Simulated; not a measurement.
# V2O8Tm2, r2SCAN: a self-consistent calculation at fixed positions

Program: an electronic-structure code (development build), plane waves with its own PAW datasets. The cell is strained, with displaced atoms. It was generated, and needn't be a real material.

## Input

Lengths are in Å, energies in eV and positions fractional. Keys for the starting density, mixing and convergence are left out.

```yaml
crystal:
  lattice:
    - [-3.52264409, 3.48696169, 3.09977301]
    - [3.47430226, -3.38529178, 2.93040493]
    - [3.51544973, 3.37809743, -2.98498441]
  atoms:
    - { symbol: V, position: [0.47557318, 0.48191466, 0.96138367] }
    - { symbol: V, position: [0.24390853, 0.75146241, 0.48341387] }
    - { symbol: O, position: [0.5233293, 0.33694621, 0.18010726] }
    - { symbol: O, position: [0.09079607, 0.39575185, 0.28529044] }
    - { symbol: O, position: [0.13930444, 0.33096674, 0.80004955] }
    - { symbol: O, position: [0.09464554, 0.79186384, 0.66648475] }
    - { symbol: O, position: [0.20222355, 0.89876073, 0.31917641] }
    - { symbol: O, position: [0.65445795, 0.47032271, 0.80182882] }
    - { symbol: O, position: [0.58340447, 0.88515764, 0.69494576] }
    - { symbol: O, position: [0.68092042, 0.86654292, 0.19509252] }
    - { symbol: Tm, position: [0.0103481, 0.01368, 0.00013992] }
    - { symbol: Tm, position: [0.76214544, 0.24990757, 0.4945214] }
kpoints:
  mp_grid: { grid: [4, 4, 4], shift: [0.0, 0.0, 0.5] }
magnetization:
  spin_polarized: false
scf:
  occupations: { method: fermi_dirac, width: 0.021 }
  lower_state_search: standard
hamiltonian:
  pseudopotentials: { kind: paw }
  xc: r2scan
basis:
  ecutwfc: 500
```

## Result

- Free energy: -36237.6092 eV per cell, -3019.8008 eV per atom (its zero depends on the PAW datasets)
- Energy extrapolated to zero smearing: -36237.5699 eV per cell
- Valence electrons: 120
- k-points at the start of the run: 32
- Spin: not polarised

Electrons near each atom are the smooth valence density's integral over a sphere (radii in Å: V 1.40, O 0.95, Tm 1.40). The spheres may overlap, only waves up to 11 Å⁻¹ are summed, and the values aren't ionic charges.

| Atom | Electrons |
|---|---|
| V 1 | 15.81 |
| V 2 | 17.13 |
| O 3 | 5.81 |
| O 4 | 5.85 |
| O 5 | 5.98 |
| O 6 | 5.91 |
| O 7 | 6.19 |
| O 8 | 5.89 |
| O 9 | 5.83 |
| O 10 | 5.74 |
| Tm 11 | 20.96 |
| Tm 12 | 20.92 |

Long-wave Fourier components of the smooth valence density, as its integral over the cell times exp(-iG·r), in electrons:

| h k l | d, Å | Re | Im |
|---|---|---|---|
| 1 -1 0 | 4.901 | 1.29 | 1.97 |
| 0 0 1 | 4.892 | -0.76 | 0.57 |
| 1 0 0 | 4.606 | 9.23 | 3.44 |
| 1 0 -1 | 4.600 | 4.30 | -4.19 |
| 0 1 0 | 4.529 | 7.10 | -8.91 |
| 0 1 -1 | 4.455 | 5.86 | 4.48 |
| 1 -1 -1 | 3.494 | 56.4 | -2.76 |
| 1 -1 1 | 3.431 | 55.8 | 4.84 |
| 1 1 -1 | 3.014 | -5.18 | 0.69 |
| 2 -1 -1 | 2.802 | 4.30 | 1.50 |
| 2 -1 0 | 2.786 | -2.23 | -2.59 |
| 1 0 1 | 2.767 | -0.05 | -6.05 |
| 0 1 1 | 2.766 | 1.04 | -4.69 |
| 1 0 -2 | 2.764 | 3.08 | 3.09 |

This state isn't known to be the ground state.
